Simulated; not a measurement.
# O6CoSbSr2, a composed functional: a self-consistent calculation at fixed positions

Program: an electronic-structure code (development build), plane waves with its own PAW datasets. The cell is a known structure type with other elements put in, at an estimated volume. It was generated, and needn't be a real material.

## Input

Lengths are in Å, energies in eV and positions fractional. Keys for the starting density, mixing and convergence are left out.

```yaml
crystal:
  lattice:
    - [0.0, 5.8098275, 0.0]
    - [5.8098275, 0.0, 0.0]
    - [2.90491426, 2.90491426, -4.15212987]
  atoms:
    - { symbol: O, position: [0.2282, 0.2897, 0.0] }
    - { symbol: O, position: [0.2897, 0.7718, 0.0] }
    - { symbol: O, position: [0.7718, 0.7103, 0.0] }
    - { symbol: O, position: [0.7103, 0.2282, 0.0] }
    - { symbol: Co, position: [0.0, 0.0, 0.0] }
    - { symbol: Sb, position: [0.5, 0.5, 0.0] }
    - { symbol: Sr, position: [0.75, 0.25, 0.5] }
    - { symbol: Sr, position: [0.25, 0.75, 0.5] }
    - { symbol: O, position: [0.2575, 0.2575, 0.485] }
    - { symbol: O, position: [0.7425, 0.7425, 0.515] }
kpoints:
  mp_grid: { grid: [4, 4, 4], shift: [0.0, 0.0, 0.0] }
magnetization:
  spin_polarized: false
scf:
  occupations: { method: fermi_dirac }
  lower_state_search: "off"
hamiltonian:
  pseudopotentials: { kind: paw }
  xc: { exchange: r2scan, correlation: pbe }
basis:
  ecutwfc: 500
```

## Result

- Free energy: -22155.9042 eV per cell, -2215.5904 eV per atom (its zero depends on the PAW datasets)
- Energy extrapolated to zero smearing: -22155.8967 eV per cell
- Valence electrons: 88
- k-points at the start of the run: 14
- Spin: not polarised

Electrons near each atom are the smooth valence density's integral over a sphere (radii in Å: O 0.95, Co 1.39, Sb 1.40, Sr 1.40). The spheres may overlap, only waves up to 11 Å⁻¹ are summed, and the values aren't ionic charges.

| Atom | Electrons |
|---|---|
| O 1 | 5.70 |
| O 2 | 5.70 |
| O 3 | 5.70 |
| O 4 | 5.70 |
| Co 5 | 16.14 |
| Sb 6 | 13.75 |
| Sr 7 | 7.95 |
| Sr 8 | 7.95 |
| O 9 | 5.70 |
| O 10 | 5.70 |

Long-wave Fourier components of the smooth valence density, as the integral over the cell of the density times exp(-iG·r), in electrons:

| h k l | d, Å | Re | Im |
|---|---|---|---|
| 0 1 0 | 4.760 | 1.42 | 0.00 |
| 1 0 0 | 4.760 | 1.42 | 0.00 |
| 0 1 1 | 4.760 | 1.42 | 0.00 |
| 1 0 1 | 4.760 | 1.42 | 0.00 |
| 0 0 1 | 4.152 | 22.7 | 0.00 |
| 1 1 1 | 4.108 | 21.9 | 0.00 |
| 1 -1 0 | 4.108 | 21.9 | 0.00 |
| 1 1 0 | 2.920 | 20.0 | 0.00 |
| 1 -1 1 | 2.920 | 20.0 | 0.00 |
| 1 -1 -1 | 2.920 | 20.0 | 0.00 |
| 1 1 2 | 2.920 | 20.0 | 0.00 |
| 0 2 1 | 2.905 | 22.0 | 0.00 |
| 2 0 1 | 2.905 | 22.0 | 0.00 |
| 0 1 -1 | 2.499 | 3.99 | 0.00 |

This state isn't known to be the ground state. Spin polarisation was switched off, and a magnetic state may lie much lower.
